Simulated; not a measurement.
# NaS2Cr, HSE06: a self-consistent calculation at fixed positions

Program: an electronic-structure code (development build), plane waves with its own PAW datasets. The cell matches entry 1538537 of the Crystallography Open Database, at 0.995 times its volume per atom.

## Input

Lengths are in Å, energies in eV and positions fractional. Keys for the starting density, mixing and convergence are left out.

```yaml
crystal:
  lattice:
    - [3.528235, 0.0, 0.0]
    - [-1.764118, 3.055548, 0.0]
    - [-1.764118, 1.018516, 6.486073]
  atoms:
    - { symbol: Na, position: [0.5, 0.5, 0.5] }
    - { symbol: S, position: [0.263, 0.737, 0.789] }
    - { symbol: S, position: [0.737, 0.263, 0.211] }
    - { symbol: Cr, position: [0.0, 0.0, 0.0], spin: 3.0 }
kpoints:
  mp_grid: { grid: [6, 6, 3], shift: [0, 0, 0] }
magnetization:
  spin_polarized: true
scf:
  occupations: { method: fermi_dirac }
hamiltonian:
  pseudopotentials: { kind: paw }
  xc: hse06
basis:
  ecutwfc: 420
```

## Result

- Free energy: -6673.1158 eV per cell, -1668.2789 eV per atom (its zero depends on the PAW datasets)
- Energy extrapolated to zero smearing: -6673.1158 eV per cell
- Valence electrons: 35
- k-points at the start of the run: 34
- Spin: collinear
- Total spin moment of the cell: about 3.0 μB

Electrons near each atom are the smooth valence density's integral over a sphere (radii in Å: Na 1.40, S 1.32, Cr 1.40). The spheres may overlap, only waves up to 11 Å⁻¹ are summed, and the values aren't ionic charges. The spin moments are the program's own, from other spheres that don't overlap.

| Atom | Electrons | Spin moment, μB |
|---|---|---|
| Na 1 | 8.37 | 0.00 |
| S 2 | 5.46 | -0.09 |
| S 3 | 5.46 | -0.09 |
| Cr 4 | 13.21 | 2.90 |

Long-wave Fourier components of the smooth valence density, as its integral over the cell times exp(-iG·r), in electrons:

| h k l | d, Å | Re | Im |
|---|---|---|---|
| 0 0 1 | 6.486 | 6.84 | 0.00 |
| 0 0 2 | 3.243 | 11.2 | 0.00 |
| 0 1 0 | 3.019 | 2.22 | 0.00 |
| 1 0 0 | 3.019 | 2.22 | 0.00 |
| 1 -1 -1 | 3.019 | 2.22 | 0.00 |
| 0 1 1 | 2.915 | 10.7 | 0.00 |
| 1 0 -1 | 2.915 | 10.7 | 0.00 |
| 1 -1 0 | 2.915 | 10.7 | 0.00 |
| 0 1 -1 | 2.587 | 18.3 | 0.00 |
| 1 0 1 | 2.587 | 18.3 | 0.00 |
| 1 -1 -2 | 2.587 | 18.3 | 0.00 |
| 1 0 -2 | 2.403 | 0.60 | 0.00 |
| 1 -1 1 | 2.403 | 0.60 | 0.00 |
| 0 1 2 | 2.403 | 0.60 | 0.00 |

This state isn't known to be the ground state. A hybrid can settle in a wrong state on a partly filled d or f shell, so these values are doubtful.
